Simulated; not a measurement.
# Si, HSE06: a self-consistent calculation at fixed positions

Program: an electronic-structure code (development build), plane waves with its own PAW datasets. The system is an isolated atom, molecule or cluster in a periodic box.

## Input

Lengths are in Å, energies in eV and positions fractional. Keys for the starting density, mixing and convergence are left out.

```yaml
crystal:
  lattice:
    - [7.90128, 0.0, 0.0]
    - [0.0, 7.90128, 0.0]
    - [0.0, 0.0, 7.90128]
  atoms:
    - { symbol: Si, position: [0.5, 0.5, 0.5], spin: 2.0 }
kpoints:
  mp_grid: { grid: [1, 1, 1], shift: [0, 0, 0] }
magnetization:
  spin_polarized: true
scf:
  occupations: { method: fermi_dirac }
hamiltonian:
  pseudopotentials: { kind: paw }
  xc: hse06
basis:
  ecutwfc: 420
```

## Result

- Free energy: -631.6930 eV per cell, -631.6930 eV per atom (its zero depends on the PAW datasets)
- Energy extrapolated to zero smearing: -631.6922 eV per cell
- Valence electrons: 4
- k-points at the start of the run: 1
- Spin: collinear
- Total spin moment of the cell: about 2.0 μB

Electrons near each atom are the smooth valence density's integral over a sphere (radii in Å: Si 1.40). The spheres may overlap, only waves up to 11 Å⁻¹ are summed, and the values aren't ionic charges. The spin moments are the program's own, from other spheres that don't overlap.

| Atom | Electrons | Spin moment, μB |
|---|---|---|
| Si 1 | 2.57 | 1.99 |

Long-wave Fourier components of the smooth valence density, as its integral over the cell times exp(-iG·r), in electrons:

| h k l | d, Å | Re | Im |
|---|---|---|---|
| 0 0 1 | 7.901 | -3.25 | 0.00 |
| 0 1 0 | 7.901 | -3.25 | 0.00 |
| 1 0 0 | 7.901 | -3.25 | 0.00 |
| 0 1 1 | 5.587 | 2.79 | 0.00 |
| 0 1 -1 | 5.587 | 2.51 | 0.00 |
| 1 0 1 | 5.587 | 2.79 | 0.00 |
| 1 0 -1 | 5.587 | 2.51 | 0.00 |
| 1 1 0 | 5.587 | 2.79 | 0.00 |
| 1 -1 0 | 5.587 | 2.51 | 0.00 |
| 1 1 1 | 4.562 | -2.51 | 0.00 |
| 1 1 -1 | 4.562 | -2.06 | 0.00 |
| 1 -1 1 | 4.562 | -2.06 | 0.00 |
| 1 -1 -1 | 4.562 | -2.06 | 0.00 |
| 0 0 2 | 3.951 | 1.77 | 0.00 |

This state isn't known to be the ground state.
